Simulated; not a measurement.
# Ca4Sn2S8, a composed functional: a self-consistent calculation at fixed positions

Program: an electronic-structure code (development build), plane waves with its own PAW datasets. The cell is a known structure type with other elements put in, at an estimated volume. It was generated, and needn't be a real material.

## Input

Lengths are in Å, energies in eV and positions fractional. Keys for the starting density, mixing and convergence are left out.

```yaml
crystal:
  lattice:
    - [-9.699389, 0.0, 0.0]
    - [0.0, -5.012048, 3.520828]
    - [0.0, 5.012048, 3.520828]
  atoms:
    - { symbol: Ca, position: [0.0, 0.20747, 0.20747] }
    - { symbol: Ca, position: [0.5, 0.20747, 0.20747] }
    - { symbol: Ca, position: [0.75, 0.47938, 0.85786] }
    - { symbol: Ca, position: [0.25, 0.85786, 0.47938] }
    - { symbol: Sn, position: [0.75, 0.90394, 0.45694] }
    - { symbol: Sn, position: [0.25, 0.45694, 0.90394] }
    - { symbol: S, position: [0.9438, 0.09856, 0.64564] }
    - { symbol: S, position: [0.0562, 0.64564, 0.09856] }
    - { symbol: S, position: [0.5562, 0.09856, 0.64564] }
    - { symbol: S, position: [0.4438, 0.64564, 0.09856] }
    - { symbol: S, position: [0.75, 0.5092, 0.3848] }
    - { symbol: S, position: [0.25, 0.3848, 0.5092] }
    - { symbol: S, position: [0.75, 0.9522, 0.0936] }
    - { symbol: S, position: [0.25, 0.0936, 0.9522] }
kpoints:
  mp_grid: { grid: [2, 3, 3], shift: [0.5, 0.0, 0.0] }
magnetization:
  spin_polarized: false
scf:
  occupations: { method: fermi_dirac }
  lower_state_search: "off"
hamiltonian:
  pseudopotentials: { kind: paw }
  xc:
    exchange: { pbe: { weight: 1.0, kappa: 0.798, mu: 0.1825 } }
    correlation: pbesol
basis:
  ecutwfc: 420
```

## Result

- Free energy: -26442.4936 eV per cell, -1888.7495 eV per atom (its zero depends on the PAW datasets)
- Energy extrapolated to zero smearing: -26442.4936 eV per cell
- Valence electrons: 116
- k-points at the start of the run: 4
- Spin: not polarised

Electrons near each atom are the smooth valence density's integral over a sphere (radii in Å: Ca 1.40, Sn 1.40, S 1.32). The spheres may overlap, only waves up to 11 Å⁻¹ are summed, and the values aren't ionic charges.

| Atom | Electrons |
|---|---|
| Ca 1 | 8.37 |
| Ca 2 | 8.37 |
| Ca 3 | 8.36 |
| Ca 4 | 8.36 |
| Sn 5 | 12.66 |
| Sn 6 | 12.66 |
| S 7 | 5.38 |
| S 8 | 5.38 |
| S 9 | 5.38 |
| S 10 | 5.38 |
| S 11 | 5.41 |
| S 12 | 5.41 |
| S 13 | 5.45 |
| S 14 | 5.45 |

Long-wave Fourier components of the smooth valence density, as its integral over the cell times exp(-iG·r), in electrons:

| h k l | d, Å | Re | Im |
|---|---|---|---|
| 0 0 1 | 5.762 | 1.91 | -9.01 |
| 0 1 0 | 5.762 | 1.91 | -9.01 |
| 0 1 -1 | 5.012 | -21.8 | 0.00 |
| 1 0 1 | 4.954 | 5.08 | -11.3 |
| 1 0 -1 | 4.954 | -5.08 | -11.3 |
| 1 1 0 | 4.954 | -5.08 | 11.3 |
| 1 -1 0 | 4.954 | 5.08 | 11.3 |
| 2 0 0 | 4.850 | -25.9 | 0.00 |
| 1 1 -1 | 4.453 | -2.16 | 0.00 |
| 1 -1 1 | 4.453 | 2.16 | 0.00 |
| 2 0 1 | 3.710 | 8.07 | -15.3 |
| 2 0 -1 | 3.710 | 8.07 | 15.3 |
| 2 1 0 | 3.710 | 8.07 | -15.3 |
| 2 -1 0 | 3.710 | 8.07 | 15.3 |

This state isn't known to be the ground state.
